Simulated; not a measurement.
# SbSe4Na3, PBEsol: a self-consistent calculation at fixed positions

Program: an electronic-structure code (development build), plane waves with its own PAW datasets. The cell is a slab in vacuum. It was generated, and needn't be a real material.

## Input

Lengths are in Å, energies in eV and positions fractional. Keys for the starting density, mixing and convergence are left out.

```yaml
crystal:
  lattice:
    - [6.264514, 0.0, 0.0]
    - [-2.006559, 6.251106, 0.0]
    - [0.0, 0.0, 21.03662767]
  atoms:
    - { symbol: Sb, position: [0.919924, 0.918124, 0.42643556] }
    - { symbol: Se, position: [0.098504, 0.107286, 0.51866314] }
    - { symbol: Se, position: [0.909729, 0.529041, 0.42693881] }
    - { symbol: Se, position: [0.514015, 0.917275, 0.42474701] }
    - { symbol: Se, position: [0.6048, 0.618191, 0.57652403] }
    - { symbol: Na, position: [0.168487, 0.683827, 0.54796492] }
    - { symbol: Na, position: [0.40857, 0.402603, 0.42347598] }
    - { symbol: Na, position: [0.672447, 0.184099, 0.54821026] }
kpoints:
  mp_grid: { grid: [3, 3, 1], shift: [0.5, 0.5, 0.0] }
magnetization:
  spin_polarized: false
scf:
  occupations: { method: fermi_dirac }
hamiltonian:
  pseudopotentials: { kind: paw }
  xc: pbesol
basis:
  ecutwfc: 420
```

## Result

- Free energy: -32535.1149 eV per cell, -4066.8894 eV per atom (its zero depends on the PAW datasets)
- Energy extrapolated to zero smearing: -32534.9883 eV per cell
- Valence electrons: 106
- k-points at the start of the run: 5
- Spin: not polarised

Electrons near each atom are the smooth valence density's integral over a sphere (radii in Å: Sb 1.40, Se 1.40, Na 1.40). The spheres may overlap, only waves up to 11 Å⁻¹ are summed, and the values aren't ionic charges.

| Atom | Electrons |
|---|---|
| Sb 1 | 13.17 |
| Se 2 | 15.05 |
| Se 3 | 14.91 |
| Se 4 | 14.89 |
| Se 5 | 14.74 |
| Na 6 | 8.19 |
| Na 7 | 8.16 |
| Na 8 | 8.17 |

Long-wave Fourier components of the smooth valence density, as its integral over the cell times exp(-iG·r), in electrons:

| h k l | d, Å | Re | Im |
|---|---|---|---|
| 0 0 1 | 21.037 | -96.3 | -10.5 |
| 0 0 2 | 10.518 | 70.0 | 17.1 |
| 0 0 3 | 7.012 | -34.7 | -17.6 |
| 0 1 0 | 6.251 | 3.46 | 12.5 |
| 0 1 1 | 5.992 | -2.56 | -15.0 |
| 0 1 -1 | 5.992 | -5.80 | -5.05 |
| 1 0 0 | 5.965 | 2.61 | 11.4 |
| 1 0 1 | 5.739 | -2.10 | -13.8 |
| 1 0 -1 | 5.739 | -5.21 | -4.71 |
| 0 1 2 | 5.374 | 3.12 | 11.8 |
| 0 1 -2 | 5.374 | 9.17 | -4.59 |
| 0 0 4 | 5.259 | -0.73 | 11.6 |
| 1 0 2 | 5.189 | 3.52 | 11.0 |
| 1 0 -2 | 5.189 | 9.36 | -4.13 |

This state isn't known to be the ground state.
